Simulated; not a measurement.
# Cu6As2S8, PBE +U: a self-consistent calculation at fixed positions

Program: an electronic-structure code (development build), plane waves with its own PAW datasets. The cell is a known structure type with other elements put in, then strained and with its atoms displaced. It was generated, and needn't be a real material.

## Input

Lengths are in Å, energies in eV and positions fractional. Keys for the starting density, mixing and convergence are left out.

```yaml
crystal:
  lattice:
    - [7.478163, 0.022058, -0.056292]
    - [0.019201, 6.237766, 0.112034]
    - [-0.046961, 0.107367, 6.203584]
  atoms:
    - { symbol: Cu, position: [0.725557, 0.20927, 0.087498], spin: 1.0 }
    - { symbol: Cu, position: [0.798658, 0.838869, 0.59762], spin: 1.0 }
    - { symbol: Cu, position: [0.266296, 0.228181, 0.098962], spin: 1.0 }
    - { symbol: Cu, position: [0.241649, 0.806489, 0.576387], spin: 1.0 }
    - { symbol: As, position: [0.986468, 0.334172, 0.561491] }
    - { symbol: As, position: [0.531217, 0.669994, 0.095673] }
    - { symbol: Cu, position: [0.002337, 0.648421, 0.090956], spin: 1.0 }
    - { symbol: Cu, position: [0.492032, 0.372721, 0.611357], spin: 1.0 }
    - { symbol: S, position: [0.986721, 0.318839, 0.237291] }
    - { symbol: S, position: [0.510704, 0.708463, 0.744075] }
    - { symbol: S, position: [0.99263, 0.612113, 0.704929] }
    - { symbol: S, position: [0.523647, 0.393177, 0.230505] }
    - { symbol: S, position: [0.764592, 0.890677, 0.220551] }
    - { symbol: S, position: [0.733745, 0.158686, 0.699586] }
    - { symbol: S, position: [0.278395, 0.808996, 0.177276] }
    - { symbol: S, position: [0.230213, 0.17317, 0.694669] }
kpoints:
  mp_grid: { grid: [3, 3, 3], shift: [0.0, 0.5, 0.5] }
magnetization:
  spin_polarized: true
scf:
  occupations: { method: fermi_dirac }
hamiltonian:
  pseudopotentials: { kind: paw }
  xc: pbe
  hubbard:
    sites: [{ species: Cu, l: d, u_eff: 4.36 }]
    projectors: all-electron-ortho-atomic
basis:
  ecutwfc: 420
```

## Result

- Free energy: -56676.7732 eV per cell, -3542.2983 eV per atom (its zero depends on the PAW datasets)
- Energy extrapolated to zero smearing: -56676.7723 eV per cell
- Valence electrons: 192
- k-points at the start of the run: 14
- Spin: collinear, with every site's spin moment under 0.01 μB

Electrons near each atom are the smooth valence density's integral over a sphere (radii in Å: Cu 1.40, As 1.40, S 1.32). The spheres may overlap, only waves up to 11 Å⁻¹ are summed, and the values aren't ionic charges.

| Atom | Electrons |
|---|---|
| Cu 1 | 19.06 |
| Cu 2 | 18.97 |
| Cu 3 | 18.40 |
| Cu 4 | 18.53 |
| As 5 | 14.93 |
| As 6 | 14.94 |
| Cu 7 | 18.61 |
| Cu 8 | 18.69 |
| S 9 | 5.74 |
| S 10 | 5.50 |
| S 11 | 5.85 |
| S 12 | 6.00 |
| S 13 | 5.43 |
| S 14 | 5.46 |
| S 15 | 5.46 |
| S 16 | 5.40 |

Long-wave Fourier components of the smooth valence density, as its integral over the cell times exp(-iG·r), in electrons:

| h k l | d, Å | Re | Im |
|---|---|---|---|
| 1 0 0 | 7.477 | 1.70 | 3.59 |
| 0 1 0 | 6.235 | -13.9 | -1.65 |
| 0 0 1 | 6.200 | -1.41 | -1.91 |
| 1 0 -1 | 4.809 | -4.05 | 5.53 |
| 1 1 0 | 4.804 | 4.29 | 15.5 |
| 1 -1 0 | 4.774 | 1.42 | -5.69 |
| 1 0 1 | 4.737 | -4.65 | 0.23 |
| 0 1 1 | 4.476 | -13.8 | -7.40 |
| 0 1 -1 | 4.321 | 3.36 | -14.2 |
| 1 -1 -1 | 3.852 | -7.81 | -8.95 |
| 1 1 1 | 3.830 | -15.8 | 6.78 |
| 1 1 -1 | 3.766 | -7.99 | -5.36 |
| 2 0 0 | 3.739 | -6.42 | 4.31 |
| 1 -1 1 | 3.717 | -4.23 | 3.98 |

This state isn't known to be the ground state.
